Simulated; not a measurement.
# Pd4Sb8, r2SCAN: a self-consistent calculation at fixed positions

Program: an electronic-structure code (development build), plane waves with its own PAW datasets. The cell is a known structure type with other elements put in, at an estimated volume. It was generated, and needn't be a real material.

## Input

Lengths are in Å, energies in eV and positions fractional. Keys for the starting density, mixing and convergence are left out.

```yaml
crystal:
  lattice:
    - [6.497967, 0.0, 0.0]
    - [0.0, 6.497967, 0.0]
    - [0.0, 0.0, 6.497967]
  atoms:
    - { symbol: Pd, position: [0.0, 0.0, 0.0] }
    - { symbol: Pd, position: [0.5, 0.0, 0.5] }
    - { symbol: Pd, position: [0.5, 0.5, 0.0] }
    - { symbol: Pd, position: [0.0, 0.5, 0.5] }
    - { symbol: Sb, position: [0.38317, 0.38317, 0.38317] }
    - { symbol: Sb, position: [0.11683, 0.61683, 0.88317] }
    - { symbol: Sb, position: [0.88317, 0.11683, 0.61683] }
    - { symbol: Sb, position: [0.61683, 0.88317, 0.11683] }
    - { symbol: Sb, position: [0.61683, 0.61683, 0.61683] }
    - { symbol: Sb, position: [0.88317, 0.38317, 0.11683] }
    - { symbol: Sb, position: [0.11683, 0.88317, 0.38317] }
    - { symbol: Sb, position: [0.38317, 0.11683, 0.88317] }
kpoints:
  mp_grid: { grid: [3, 3, 3], shift: [0.0, 0.0, 0.0] }
magnetization:
  spin_polarized: false
scf:
  occupations: { method: tetrahedron }
  lower_state_search: "off"
hamiltonian:
  pseudopotentials: { kind: paw }
  xc: r2scan
basis:
  ecutwfc: 500
```

## Result

- Free energy: -79939.3840 eV per cell, -6661.6153 eV per atom (its zero depends on the PAW datasets)
- Valence electrons: 192
- k-points at the start of the run: 4
- Spin: not polarised

Electrons near each atom are the smooth valence density's integral over a sphere (radii in Å: Pd 1.40, Sb 1.40). The spheres may overlap, only waves up to 11 Å⁻¹ are summed, and the values aren't ionic charges.

| Atom | Electrons |
|---|---|
| Pd 1 | 17.46 |
| Pd 2 | 17.46 |
| Pd 3 | 17.46 |
| Pd 4 | 17.46 |
| Sb 5 | 13.19 |
| Sb 6 | 13.19 |
| Sb 7 | 13.19 |
| Sb 8 | 13.19 |
| Sb 9 | 13.19 |
| Sb 10 | 13.19 |
| Sb 11 | 13.19 |
| Sb 12 | 13.19 |

Long-wave Fourier components of the smooth valence density, as its integral over the cell times exp(-iG·r), in electrons:

| h k l | d, Å | Re | Im |
|---|---|---|---|
| 1 1 1 | 3.752 | 20.0 | 0.00 |
| 1 1 -1 | 3.752 | 20.0 | 0.00 |
| 1 -1 1 | 3.752 | 20.0 | 0.00 |
| 1 -1 -1 | 3.752 | 20.0 | 0.00 |
| 0 0 2 | 3.249 | 57.3 | 0.00 |
| 0 2 0 | 3.249 | 57.3 | 0.00 |
| 2 0 0 | 3.249 | 57.3 | 0.00 |
| 0 2 1 | 2.906 | 46.0 | 0.00 |
| 0 2 -1 | 2.906 | -46.0 | 0.00 |
| 1 0 2 | 2.906 | 46.0 | 0.00 |
| 1 0 -2 | 2.906 | -46.0 | 0.00 |
| 2 1 0 | 2.906 | 46.0 | 0.00 |
| 2 -1 0 | 2.906 | -46.0 | 0.00 |
| 1 1 2 | 2.653 | -31.4 | 0.00 |

This state isn't known to be the ground state.
